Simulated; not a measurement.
# Ti, r2SCAN: a self-consistent calculation at fixed positions

Program: an electronic-structure code (development build), plane waves with its own PAW datasets. The cell is a known structure type with other elements put in, then strained and with its atoms displaced. It was generated, and needn't be a real material.

## Input

Lengths are in Å, energies in eV and positions fractional. Keys for the starting density, mixing and convergence are left out.

```yaml
crystal:
  lattice:
    - [-1.909087, 1.90721, 1.909271]
    - [1.908196, -1.907282, 1.908452]
    - [1.911392, 1.909587, -1.909343]
  atoms:
    - { symbol: Ti, position: [0.960593, 0.981753, 0.982124], spin: -0.39 }
kpoints:
  mp_grid: { grid: [7, 7, 7], shift: [0.0, 0.0, 0.0] }
magnetization:
  spin_polarized: true
scf:
  occupations: { method: fermi_dirac }
hamiltonian:
  pseudopotentials: { kind: paw }
  xc: r2scan
basis:
  ecutwfc: 500
```

## Result

- Free energy: -2503.4793 eV per cell, -2503.4793 eV per atom (its zero depends on the PAW datasets)
- Valence electrons: 12
- Spin: collinear
- Total spin moment of the cell: about -1.8 μB

Electrons near each atom are the smooth valence density's integral over a sphere (radii in Å: Ti 1.40). The spheres may overlap, only waves up to 11 Å⁻¹ are summed, and the values aren't ionic charges. The spin moments are the program's own, from other spheres that don't overlap.

| Atom | Electrons | Spin moment, μB |
|---|---|---|
| Ti 1 | 10.37 | -1.48 |

Long-wave Fourier components of the smooth valence density, as its integral over the cell times exp(-iG·r), in electrons:

| h k l | d, Å | Re | Im |
|---|---|---|---|
| 0 0 1 | 2.701 | 6.53 | 0.74 |
| 1 0 -1 | 2.701 | 6.51 | 0.89 |
| 0 1 0 | 2.700 | 6.52 | 0.75 |
| 0 1 -1 | 2.699 | 6.57 | 0.02 |
| 1 0 0 | 2.699 | 6.37 | 1.61 |
| 1 -1 0 | 2.698 | 6.51 | 0.87 |
| 1 -1 -1 | 1.910 | 4.59 | 0.09 |
| 1 1 -1 | 1.909 | 4.44 | 1.13 |
| 1 -1 1 | 1.908 | 4.45 | 1.11 |
| 1 0 -2 | 1.560 | 3.32 | 0.08 |
| 0 1 1 | 1.559 | 3.24 | 0.75 |
| 0 1 -2 | 1.559 | 3.30 | -0.36 |
| 1 1 -2 | 1.559 | 3.29 | 0.46 |
| 1 0 1 | 1.559 | 3.11 | 1.17 |

This state isn't known to be the ground state.
